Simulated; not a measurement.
# WOs, PBE: a self-consistent calculation at fixed positions

Program: an electronic-structure code (development build), plane waves with its own PAW datasets. The cell is a known structure type with other elements put in, at an estimated volume. It was generated, and needn't be a real material.

## Input

Lengths are in Å, energies in eV and positions fractional. Keys for the starting density, mixing and convergence are left out.

```yaml
crystal:
  lattice:
    - [3.15341901, 0.0, 0.0]
    - [-1.576709, 2.73094245, 0.0]
    - [0.0, 0.0, 3.08029057]
  atoms:
    - { symbol: W, position: [0.0, 0.0, 0.0], spin: 1, spin_axis: [1.0, 0.0, 0.0] }
    - { symbol: Os, position: [0.66667, 0.33333, 0.5], spin: 2, spin_axis: [1.0, 0.0, 0.0] }
kpoints:
  mp_grid: { grid: [7, 7, 6], shift: [0.0, 0.0, 0.5] }
magnetization:
  noncollinear: true
  spin_orbit: false
  spin_spiral: { q: [0.047, 0.129, 0.226] }
scf:
  occupations: { method: fermi_dirac }
hamiltonian:
  pseudopotentials: { kind: paw }
  xc: pbe
basis:
  ecutwfc: 420
```

## Result

- Free energy: -21765.0985 eV per cell, -10882.5492 eV per atom (its zero depends on the PAW datasets)
- Energy extrapolated to zero smearing: -21765.0781 eV per cell
- Valence electrons: 30
- k-points at the start of the run: 147
- Spin: spinor wavefunctions, with every site's spin moment under 0.01 μB

Electrons near each atom are the smooth valence density's integral over a sphere (radii in Å: W 1.40, Os 1.40). The spheres may overlap, only waves up to 11 Å⁻¹ are summed, and the values aren't ionic charges.

| Atom | Electrons |
|---|---|
| W 1 | 13.71 |
| Os 2 | 16.09 |

Long-wave Fourier components of the smooth valence density, as its integral over the cell times exp(-iG·r), in electrons:

| h k l | d, Å | Re | Im |
|---|---|---|---|
| 0 0 1 | 3.080 | -1.79 | 0.00 |
| 0 1 0 | 2.731 | 2.50 | -7.17 |
| 1 0 0 | 2.731 | 2.50 | 7.17 |
| 1 -1 0 | 2.731 | 2.50 | -7.17 |
| 0 1 1 | 2.043 | 6.75 | 4.61 |
| 0 1 -1 | 2.043 | 6.75 | 4.61 |
| 1 0 1 | 2.043 | 6.75 | -4.61 |
| 1 0 -1 | 2.043 | 6.75 | -4.61 |
| 1 -1 1 | 2.043 | 6.75 | 4.61 |
| 1 -1 -1 | 2.043 | 6.75 | 4.61 |
| 1 -2 0 | 1.577 | 5.06 | 0.00 |
| 1 1 0 | 1.577 | 5.06 | 0.00 |
| 2 -1 0 | 1.577 | 5.06 | 0.00 |
| 0 0 2 | 1.540 | 4.65 | 0.00 |

This state isn't known to be the ground state.
